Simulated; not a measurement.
# Bi6, BLYP: a self-consistent calculation at fixed positions

Program: an electronic-structure code (development build), plane waves with its own PAW datasets. The cell is a known structure type with other elements put in, then strained and with its atoms displaced. It was generated, and needn't be a real material.

## Input

Lengths are in Å, energies in eV and positions fractional. Keys for the starting density, mixing and convergence are left out.

```yaml
crystal:
  lattice:
    - [-3.393489, 3.578041, 3.046605]
    - [3.398542, -3.509623, 2.972532]
    - [3.360128, 3.476262, -2.966625]
  atoms:
    - { symbol: Bi, position: [0.202191, 0.19558, 0.978012] }
    - { symbol: Bi, position: [0.747058, 0.724183, 0.018198] }
    - { symbol: Bi, position: [0.671939, 0.159824, 0.816224] }
    - { symbol: Bi, position: [0.109174, 0.279077, 0.445234] }
    - { symbol: Bi, position: [0.353804, 0.83534, 0.204159] }
    - { symbol: Bi, position: [0.871632, 0.669788, 0.500865] }
kpoints:
  mp_grid: { grid: [4, 4, 4], shift: [0.0, 0.0, 0.5] }
magnetization:
  spin_polarized: false
scf:
  occupations: { method: methfessel_paxton, width: 0.061 }
  lower_state_search: "off"
hamiltonian:
  pseudopotentials: { kind: paw }
  xc: blyp
basis:
  ecutwfc: 420
```

## Result

- Free energy: -74541.7262 eV per cell, -12423.6210 eV per atom (its zero depends on the PAW datasets)
- Energy extrapolated to zero smearing: -74541.7261 eV per cell
- Valence electrons: 90
- k-points at the start of the run: 32
- Spin: not polarised

Electrons near each atom are the smooth valence density's integral over a sphere (radii in Å: Bi 1.40). The spheres may overlap, only waves up to 11 Å⁻¹ are summed, and the values aren't ionic charges.

| Atom | Electrons |
|---|---|
| Bi 1 | 13.24 |
| Bi 2 | 13.26 |
| Bi 3 | 13.07 |
| Bi 4 | 13.12 |
| Bi 5 | 13.04 |
| Bi 6 | 13.10 |

Long-wave Fourier components of the smooth valence density, as its integral over the cell times exp(-iG·r), in electrons:

| h k l | d, Å | Re | Im |
|---|---|---|---|
| 1 -1 0 | 4.903 | 8.85 | -0.81 |
| 0 0 1 | 4.856 | 8.29 | -4.02 |
| 1 0 0 | 4.630 | 7.36 | 2.46 |
| 0 1 -1 | 4.527 | -3.44 | -1.36 |
| 0 1 0 | 4.499 | 6.09 | -0.52 |
| 1 0 -1 | 4.490 | 0.35 | 1.27 |
| 1 -1 1 | 3.526 | 8.00 | -0.78 |
| 1 -1 -1 | 3.379 | 1.80 | 0.95 |
| 1 1 -1 | 3.009 | 16.3 | -5.38 |
| 2 -1 0 | 2.805 | 24.2 | -1.79 |
| 1 0 1 | 2.790 | -22.2 | -0.08 |
| 1 -2 1 | 2.761 | 22.0 | -2.49 |
| 0 1 -2 | 2.742 | -24.6 | -0.84 |
| 2 -1 -1 | 2.736 | -20.9 | 3.86 |

This state isn't known to be the ground state.
